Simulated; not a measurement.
# H2Zn2O8, PBE: a self-consistent calculation at fixed positions

Program: an electronic-structure code (development build), plane waves with its own PAW datasets. The cell is a known structure type with other elements put in, then strained and with its atoms displaced. It was generated, and needn't be a real material.

## Input

Lengths are in Å, energies in eV and positions fractional. Keys for the starting density, mixing and convergence are left out.

```yaml
crystal:
  lattice:
    - [4.489129, -0.014179, -0.003069]
    - [-0.01729, 5.422396, -0.093444]
    - [-0.053852, -0.080352, 4.6581]
  atoms:
    - { symbol: H, position: [0.003516, 0.188418, 0.231591] }
    - { symbol: H, position: [0.006019, 0.826008, 0.782547] }
    - { symbol: Zn, position: [0.517185, 0.68342, 0.258261] }
    - { symbol: Zn, position: [0.516789, 0.313421, 0.769051] }
    - { symbol: O, position: [0.192096, 0.124963, 0.944422] }
    - { symbol: O, position: [0.798337, 0.086884, 0.582253] }
    - { symbol: O, position: [0.763073, 0.900902, 0.106457] }
    - { symbol: O, position: [0.230135, 0.891229, 0.413463] }
    - { symbol: O, position: [0.249831, 0.36915, 0.429143] }
    - { symbol: O, position: [0.733524, 0.368686, 0.099154] }
    - { symbol: O, position: [0.765829, 0.605136, 0.585555] }
    - { symbol: O, position: [0.261394, 0.636952, 0.920837] }
kpoints:
  mp_grid: { grid: [4, 4, 4], shift: [0.0, 0.0, 0.5] }
magnetization:
  spin_polarized: false
scf:
  occupations: { method: fermi_dirac }
  lower_state_search: "off"
hamiltonian:
  pseudopotentials: { kind: paw }
  xc: pbe
basis:
  ecutwfc: 420
```

## Result

- Free energy: -11179.5780 eV per cell, -931.6315 eV per atom (its zero depends on the PAW datasets)
- Energy extrapolated to zero smearing: -11179.2888 eV per cell
- Valence electrons: 74
- k-points at the start of the run: 32
- Spin: not polarised

Electrons near each atom are the smooth valence density's integral over a sphere (radii in Å: H 0.66, Zn 1.40, O 0.95). The spheres may overlap, only waves up to 11 Å⁻¹ are summed, and the values aren't ionic charges.

| Atom | Electrons |
|---|---|
| H 1 | 0.37 |
| H 2 | 0.34 |
| Zn 3 | 12.52 |
| Zn 4 | 12.11 |
| O 5 | 5.29 |
| O 6 | 5.26 |
| O 7 | 5.35 |
| O 8 | 5.29 |
| O 9 | 5.31 |
| O 10 | 5.43 |
| O 11 | 5.35 |
| O 12 | 5.36 |

Long-wave Fourier components of the smooth valence density, as its integral over the cell times exp(-iG·r), in electrons:

| h k l | d, Å | Re | Im |
|---|---|---|---|
| 0 1 0 | 5.420 | -5.77 | -0.68 |
| 0 0 1 | 4.656 | 0.56 | -1.78 |
| 1 0 0 | 4.489 | -14.1 | 2.15 |
| 0 1 -1 | 3.594 | -14.2 | -0.76 |
| 0 1 1 | 3.473 | 14.3 | -2.85 |
| 1 -1 0 | 3.469 | 10.6 | 0.37 |
| 1 1 0 | 3.446 | 10.8 | -1.34 |
| 1 0 -1 | 3.252 | -1.70 | -1.42 |
| 1 0 1 | 3.212 | -0.96 | 0.66 |
| 1 1 -1 | 2.812 | 17.2 | -0.89 |
| 1 -1 1 | 2.798 | 12.8 | -1.80 |
| 1 -1 -1 | 2.765 | -14.6 | 0.99 |
| 1 1 1 | 2.729 | -11.6 | 2.42 |
| 0 2 0 | 2.710 | -7.56 | 0.20 |

This state isn't known to be the ground state.
